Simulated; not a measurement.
# Hg2Cr2YbCo4Rh4As4, PBE: a self-consistent calculation at fixed positions

Program: an electronic-structure code (development build), plane waves with its own PAW datasets. The cell is a stack of two films. It was generated, and needn't be a real material.

## Input

Lengths are in Å, energies in eV and positions fractional. Keys for the starting density, mixing and convergence are left out.

```yaml
crystal:
  lattice:
    - [7.27276, -0.021363, 0.012544]
    - [0.012085, -4.08127, -0.130963]
    - [0.01802, 0.332569, 10.147759]
  atoms:
    - { symbol: Hg, position: [0.959769, 0.211201, 0.06332] }
    - { symbol: Hg, position: [0.66758, 0.612719, 0.178806] }
    - { symbol: Cr, position: [0.560674, 0.120752, 0.060045] }
    - { symbol: Cr, position: [0.042713, 0.665735, 0.198768] }
    - { symbol: Yb, position: [0.302233, 0.169832, 0.318604] }
    - { symbol: Co, position: [0.501319, 0.894255, 0.460207] }
    - { symbol: Co, position: [0.022065, 0.37468, 0.867613] }
    - { symbol: Co, position: [0.925856, 0.81242, 0.711535] }
    - { symbol: Co, position: [0.427401, 0.368289, 0.600278] }
    - { symbol: Rh, position: [0.158958, 0.878688, 0.523149] }
    - { symbol: Rh, position: [0.617179, 0.355095, 0.778645] }
    - { symbol: Rh, position: [0.241897, 0.850061, 0.771654] }
    - { symbol: Rh, position: [0.785387, 0.401737, 0.531635] }
    - { symbol: As, position: [0.567611, 0.866953, 0.647848] }
    - { symbol: As, position: [0.089961, 0.361693, 0.685305] }
    - { symbol: As, position: [0.813354, 0.836479, 0.923652] }
    - { symbol: As, position: [0.363885, 0.372283, 0.907387] }
kpoints:
  mp_grid: { grid: [3, 5, 2], shift: [0.5, 0.0, 0.5] }
magnetization:
  spin_polarized: false
scf:
  occupations: { method: fermi_dirac }
  lower_state_search: "off"
hamiltonian:
  pseudopotentials: { kind: paw }
  xc: pbe
basis:
  ecutwfc: 420
```

## Result

- Free energy: -113703.9679 eV per cell, -6688.4687 eV per atom (its zero depends on the PAW datasets)
- Energy extrapolated to zero smearing: -113703.4483 eV per cell
- Valence electrons: 288
- k-points at the start of the run: 15
- Spin: not polarised

Electrons near each atom are the smooth valence density's integral over a sphere (radii in Å: Hg 1.40, Cr 1.40, Yb 1.40, Co 1.39, Rh 1.40, As 1.40). The spheres may overlap, only waves up to 11 Å⁻¹ are summed, and the values aren't ionic charges.

| Atom | Electrons |
|---|---|
| Hg 1 | 19.20 |
| Hg 2 | 18.76 |
| Cr 3 | 13.40 |
| Cr 4 | 13.17 |
| Yb 5 | 22.16 |
| Co 6 | 17.16 |
| Co 7 | 17.80 |
| Co 8 | 17.18 |
| Co 9 | 17.08 |
| Rh 10 | 16.23 |
| Rh 11 | 16.60 |
| Rh 12 | 16.50 |
| Rh 13 | 15.97 |
| As 14 | 14.96 |
| As 15 | 15.24 |
| As 16 | 14.44 |
| As 17 | 14.37 |

Long-wave Fourier components of the smooth valence density, as its integral over the cell times exp(-iG·r), in electrons:

| h k l | d, Å | Re | Im |
|---|---|---|---|
| 0 0 1 | 10.132 | -5.67 | 47.6 |
| 1 0 0 | 7.273 | -1.74 | -3.45 |
| 1 0 1 | 5.919 | 28.7 | 35.3 |
| 1 0 -1 | 5.898 | 27.8 | 13.7 |
| 0 0 2 | 5.066 | -9.94 | -23.8 |
| 1 0 2 | 4.164 | 16.1 | 13.6 |
| 1 0 -2 | 4.149 | -41.0 | 17.2 |
| 0 1 0 | 4.075 | -2.64 | -15.3 |
| 0 1 -1 | 3.868 | -11.7 | -6.96 |
| 0 1 1 | 3.698 | -14.6 | -28.2 |
| 2 0 0 | 3.636 | 26.6 | -7.83 |
| 1 1 0 | 3.564 | -29.1 | -6.18 |
| 1 -1 0 | 3.546 | 7.83 | -25.5 |
| 2 0 1 | 3.427 | 10.0 | 17.5 |

This state isn't known to be the ground state.
